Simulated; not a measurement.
# Mn2Cl4, PBE +U: a self-consistent calculation at fixed positions

Program: an electronic-structure code (development build), plane waves with its own PAW datasets. The cell is a known structure type with other elements put in, at an estimated volume. It was generated, and needn't be a real material.

## Input

Lengths are in Å, energies in eV and positions fractional. Keys for the starting density, mixing and convergence are left out.

```yaml
crystal:
  lattice:
    - [6.09988521, 0.0, 0.0]
    - [0.0, 6.09988521, 0.0]
    - [0.0, 0.0, 4.00976977]
  atoms:
    - { symbol: Mn, position: [0.0, 0.0, 0.0], spin: 5.0 }
    - { symbol: Mn, position: [0.5, 0.5, 0.5], spin: -5.0 }
    - { symbol: Cl, position: [0.304, 0.304, 0.0] }
    - { symbol: Cl, position: [0.696, 0.696, 0.0] }
    - { symbol: Cl, position: [0.804, 0.196, 0.5] }
    - { symbol: Cl, position: [0.196, 0.804, 0.5] }
kpoints:
  mp_grid: { grid: [3, 3, 5], shift: [0.0, 0.0, 0.5] }
magnetization:
  spin_polarized: true
scf:
  occupations: { method: fermi_dirac, width: 0.0728 }
hamiltonian:
  pseudopotentials: { kind: paw }
  xc: pbe
  hubbard:
    projectors: all-electron-ortho-atomic
    sites: [{ species: Mn, l: d, u_eff: 3.67 }]
basis:
  ecutwfc: 420
```

## Result

- Free energy: -12120.8686 eV per cell, -2020.1448 eV per atom (its zero depends on the PAW datasets)
- Energy extrapolated to zero smearing: -12120.8686 eV per cell
- Valence electrons: 58
- k-points at the start of the run: 12
- Spin: collinear
- Total spin moment of the cell: about 0.0 μB

Electrons near each atom are the smooth valence density's integral over a sphere (radii in Å: Mn 1.40, Cl 1.28). The spheres may overlap, only waves up to 11 Å⁻¹ are summed, and the values aren't ionic charges. The spin moments are the program's own, from other spheres that don't overlap.

| Atom | Electrons | Spin moment, μB |
|---|---|---|
| Mn 1 | 13.64 | 4.55 |
| Mn 2 | 13.64 | -4.55 |
| Cl 3 | 6.23 | -0.01 |
| Cl 4 | 6.23 | -0.01 |
| Cl 5 | 6.23 | 0.01 |
| Cl 6 | 6.23 | 0.01 |

Long-wave Fourier components of the smooth valence density, as its integral over the cell times exp(-iG·r), in electrons:

| h k l | d, Å | Re | Im |
|---|---|---|---|
| 1 1 0 | 4.313 | 26.2 | 0.00 |
| 1 -1 0 | 4.313 | 26.2 | 0.00 |
| 0 1 1 | 3.351 | 16.2 | 0.00 |
| 0 1 -1 | 3.351 | 16.2 | 0.00 |
| 1 0 1 | 3.351 | 16.2 | 0.00 |
| 1 0 -1 | 3.351 | 16.2 | 0.00 |
| 0 2 0 | 3.050 | 9.58 | 0.00 |
| 2 0 0 | 3.050 | 9.58 | 0.00 |
| 1 1 1 | 2.937 | -12.2 | 0.00 |
| 1 1 -1 | 2.937 | -12.2 | 0.00 |
| 1 -1 1 | 2.937 | 12.2 | 0.00 |
| 1 -1 -1 | 2.937 | 12.2 | 0.00 |
| 1 2 0 | 2.728 | 7.20 | 0.00 |
| 1 -2 0 | 2.728 | -7.20 | 0.00 |

This state isn't known to be the ground state.
